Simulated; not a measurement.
# I2N2O6, a composed functional: a self-consistent calculation at fixed positions

Program: an electronic-structure code (development build), plane waves with its own PAW datasets. The cell is a known structure type with other elements put in, at an estimated volume. It was generated, and needn't be a real material.

## Input

Lengths are in Å, energies in eV and positions fractional. Keys for the starting density, mixing and convergence are left out.

```yaml
crystal:
  lattice:
    - [2.334801, -5.237906, 0.0]
    - [0.0, 3.13932, -4.799132]
    - [7.042769, 0.0, 0.0]
  atoms:
    - { symbol: I, position: [0.0, 0.0, 0.0] }
    - { symbol: I, position: [0.0, 0.5, 0.5] }
    - { symbol: "N", position: [0.5, 0.75, 0.75] }
    - { symbol: "N", position: [0.5, 0.25, 0.25] }
    - { symbol: O, position: [0.986, 0.75, 0.75] }
    - { symbol: O, position: [0.5, 0.236, 0.75] }
    - { symbol: O, position: [0.014, 0.264, 0.75] }
    - { symbol: O, position: [0.014, 0.25, 0.25] }
    - { symbol: O, position: [0.5, 0.764, 0.25] }
    - { symbol: O, position: [0.986, 0.736, 0.25] }
kpoints:
  mp_grid: { grid: [3, 2, 2], shift: [0, 0, 0] }
magnetization:
  spin_polarized: false
scf:
  occupations: { method: cold, width: 0.0348 }
hamiltonian:
  pseudopotentials: { kind: paw }
  xc:
    exchange: pbe
    correlation: pbe
    exx: { coeff: 0.324, omega: 0.287 }
basis:
  ecutwfc: 420
```

## Result

The hybrid ran on the mesh above. Its free energy and density were then corrected to a 4×4×3 mesh, by adding the change that a PBE run showed between the two meshes.

- Free energy: -19165.3223 eV per cell, -1916.5322 eV per atom (its zero depends on the PAW datasets)
- Valence electrons: 80
- k-points at the start of the run: 8
- Spin: not polarised

Electrons near each atom are the smooth valence density's integral over a sphere (radii in Å: I 1.40, N 1.02, O 0.95). The spheres may overlap, only waves up to 11 Å⁻¹ are summed, and the values aren't ionic charges.

| Atom | Electrons |
|---|---|
| I 1 | 14.51 |
| I 2 | 14.51 |
| N 3 | 3.85 |
| N 4 | 3.85 |
| O 5 | 5.42 |
| O 6 | 5.42 |
| O 7 | 5.42 |
| O 8 | 5.42 |
| O 9 | 5.42 |
| O 10 | 5.42 |

Long-wave Fourier components of the smooth valence density, as its integral over the cell times exp(-iG·r), in electrons:

| h k l | d, Å | Re | Im |
|---|---|---|---|
| 0 1 1 | 4.383 | 27.4 | 0.00 |
| 1 -1 1 | 4.383 | 27.4 | 0.00 |
| 1 0 0 | 4.383 | 27.4 | 0.00 |
| 1 -1 -1 | 3.399 | 18.1 | 0.00 |
| 0 1 -1 | 3.399 | 18.1 | 0.00 |
| 1 0 2 | 3.399 | 18.1 | 0.00 |
| 0 0 2 | 3.108 | -12.7 | 0.00 |
| 1 1 1 | 2.867 | 16.3 | 0.00 |
| 1 -2 0 | 2.867 | 16.4 | 0.00 |
| 2 -1 1 | 2.867 | 16.4 | 0.00 |
| 1 1 0 | 2.604 | -2.78 | 0.00 |
| 1 1 2 | 2.604 | 2.79 | 0.00 |
| 1 -2 1 | 2.604 | 2.79 | 0.00 |
| 2 -1 2 | 2.604 | -2.80 | 0.00 |

This state isn't known to be the ground state.
